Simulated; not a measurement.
# Au2InNd, r2SCAN: a self-consistent calculation at fixed positions

Program: an electronic-structure code (development build), plane waves with its own PAW datasets. The cell matches entry 1510425 of the Crystallography Open Database, at 1.032 times its volume per atom.

## Input

Lengths are in Å, energies in eV and positions fractional. Keys for the starting density, mixing and convergence are left out.

```yaml
crystal:
  lattice:
    - [0.0, 3.55192603, 3.55192603]
    - [3.55192603, 0.0, 3.55192603]
    - [3.55192603, 3.55192603, 0.0]
  atoms:
    - { symbol: Au, position: [0.25, 0.25, 0.25] }
    - { symbol: Au, position: [0.75, 0.75, 0.75] }
    - { symbol: In, position: [0.0, 0.0, 0.0] }
    - { symbol: Nd, position: [0.5, 0.5, 0.5] }
kpoints:
  mp_grid: { grid: [5, 5, 5], shift: [0.0, 0.0, 0.0] }
magnetization:
  spin_polarized: false
scf:
  occupations: { method: fermi_dirac }
  lower_state_search: standard
hamiltonian:
  pseudopotentials: { kind: paw }
  xc: r2scan
basis:
  ecutwfc: 500
```

## Result

- Free energy: -39284.1992 eV per cell, -9821.0498 eV per atom (its zero depends on the PAW datasets)
- Energy extrapolated to zero smearing: -39283.9975 eV per cell
- Valence electrons: 65
- k-points at the start of the run: 63 (the crystal's symmetry wasn't imposed)
- Spin: not polarised

Electrons near each atom are the smooth valence density's integral over a sphere (radii in Å: Au 1.40, In 1.40, Nd 1.40). The spheres may overlap, only waves up to 11 Å⁻¹ are summed, and the values aren't ionic charges.

| Atom | Electrons |
|---|---|
| Au 1 | 17.89 |
| Au 2 | 17.89 |
| In 3 | 11.41 |
| Nd 4 | 11.52 |

Long-wave Fourier components of the smooth valence density, as its integral over the cell times exp(-iG·r), in electrons:

| h k l | d, Å | Re | Im |
|---|---|---|---|
| 0 1 0 | 4.101 | 0.52 | 0.00 |
| 1 0 0 | 4.101 | 0.52 | 0.00 |
| 1 1 1 | 4.101 | 0.52 | 0.00 |
| 0 0 1 | 4.101 | 0.52 | 0.00 |
| 1 1 0 | 3.552 | -10.3 | 0.00 |
| 0 1 1 | 3.552 | -10.3 | 0.00 |
| 1 0 1 | 3.552 | -10.3 | 0.00 |
| 1 -1 0 | 2.512 | 30.9 | 0.00 |
| 0 1 -1 | 2.512 | 30.9 | 0.00 |
| 1 0 -1 | 2.512 | 30.9 | 0.00 |
| 1 2 1 | 2.512 | 30.9 | 0.00 |
| 2 1 1 | 2.512 | 30.9 | 0.00 |
| 1 1 2 | 2.512 | 30.9 | 0.00 |
| 0 2 1 | 2.142 | 1.51 | 0.00 |

This state isn't known to be the ground state.
